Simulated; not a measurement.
# As4Sn2Zn2P, a composed functional: a self-consistent calculation at fixed positions

Program: an electronic-structure code (development build), plane waves with its own PAW datasets. The cell is a crystal's, with a point defect. It was generated, and needn't be a real material.

## Input

Lengths are in Å, energies in eV and positions fractional. Keys for the starting density, mixing and convergence are left out.

```yaml
crystal:
  lattice:
    - [-0.02338, 6.014123, -0.025617]
    - [6.052503, -0.02338, -0.061849]
    - [3.075374, 3.020559, -5.972363]
  atoms:
    - { symbol: As, position: [0.36659, 0.409884, 0.746579] }
    - { symbol: As, position: [0.616963, 0.113059, 0.247144] }
    - { symbol: As, position: [0.846609, 0.855289, 0.765952] }
    - { symbol: As, position: [0.144724, 0.63243, 0.250134] }
    - { symbol: Sn, position: [0.515974, 0.516985, 0.003222] }
    - { symbol: Sn, position: [0.23862, 0.751116, 0.509] }
    - { symbol: Zn, position: [0.989093, 0.99338, 0.015726] }
    - { symbol: Zn, position: [0.748833, 0.250138, 0.495952] }
    - { symbol: P, position: [0.99959, 0.510693, 0.931809] }
kpoints:
  mp_grid: { grid: [2, 2, 2], shift: [0, 0, 0] }
magnetization:
  spin_polarized: false
scf:
  occupations: { method: fermi_dirac, width: 0.0914 }
hamiltonian:
  pseudopotentials: { kind: paw }
  xc: { preset: r2scan0, exx: 0.252 }
basis:
  ecutwfc: 500
```

## Result

The hybrid ran on the mesh above. Its free energy and density were then corrected to a 4×4×3 mesh, by adding the change that an r2SCAN run showed between the two meshes.

- Free energy: -38935.3686 eV per cell, -4326.1521 eV per atom (its zero depends on the PAW datasets)
- Valence electrons: 117
- k-points at the start of the run: 8
- Spin: not polarised

Electrons near each atom are the smooth valence density's integral over a sphere (radii in Å: As 1.40, Sn 1.40, Zn 1.40, P 1.39). The spheres may overlap, only waves up to 11 Å⁻¹ are summed, and the values aren't ionic charges.

| Atom | Electrons |
|---|---|
| As 1 | 14.27 |
| As 2 | 14.20 |
| As 3 | 14.45 |
| As 4 | 14.17 |
| Sn 5 | 12.50 |
| Sn 6 | 12.55 |
| Zn 7 | 11.06 |
| Zn 8 | 11.01 |
| P 9 | 4.81 |

Long-wave Fourier components of the smooth valence density, as its integral over the cell times exp(-iG·r), in electrons:

| h k l | d, Å | Re | Im |
|---|---|---|---|
| 0 0 1 | 5.928 | 4.74 | 0.63 |
| 0 1 1 | 5.435 | -6.15 | -4.49 |
| 1 0 1 | 5.382 | 0.87 | 5.30 |
| 0 1 0 | 5.346 | -6.26 | 7.19 |
| 1 0 0 | 5.345 | 0.59 | 0.47 |
| 1 -1 0 | 4.283 | -3.67 | 4.36 |
| 1 1 1 | 4.249 | -2.86 | -4.64 |
| 1 1 2 | 3.487 | 34.0 | -48.2 |
| 1 -1 -1 | 3.485 | 37.1 | -40.4 |
| 1 -1 1 | 3.458 | 32.3 | 42.0 |
| 1 1 0 | 3.420 | 32.4 | 42.7 |
| 0 1 2 | 3.340 | -0.40 | -3.92 |
| 1 0 2 | 3.316 | 1.23 | 4.22 |
| 1 0 -1 | 3.289 | 3.45 | 2.04 |

This state isn't known to be the ground state.
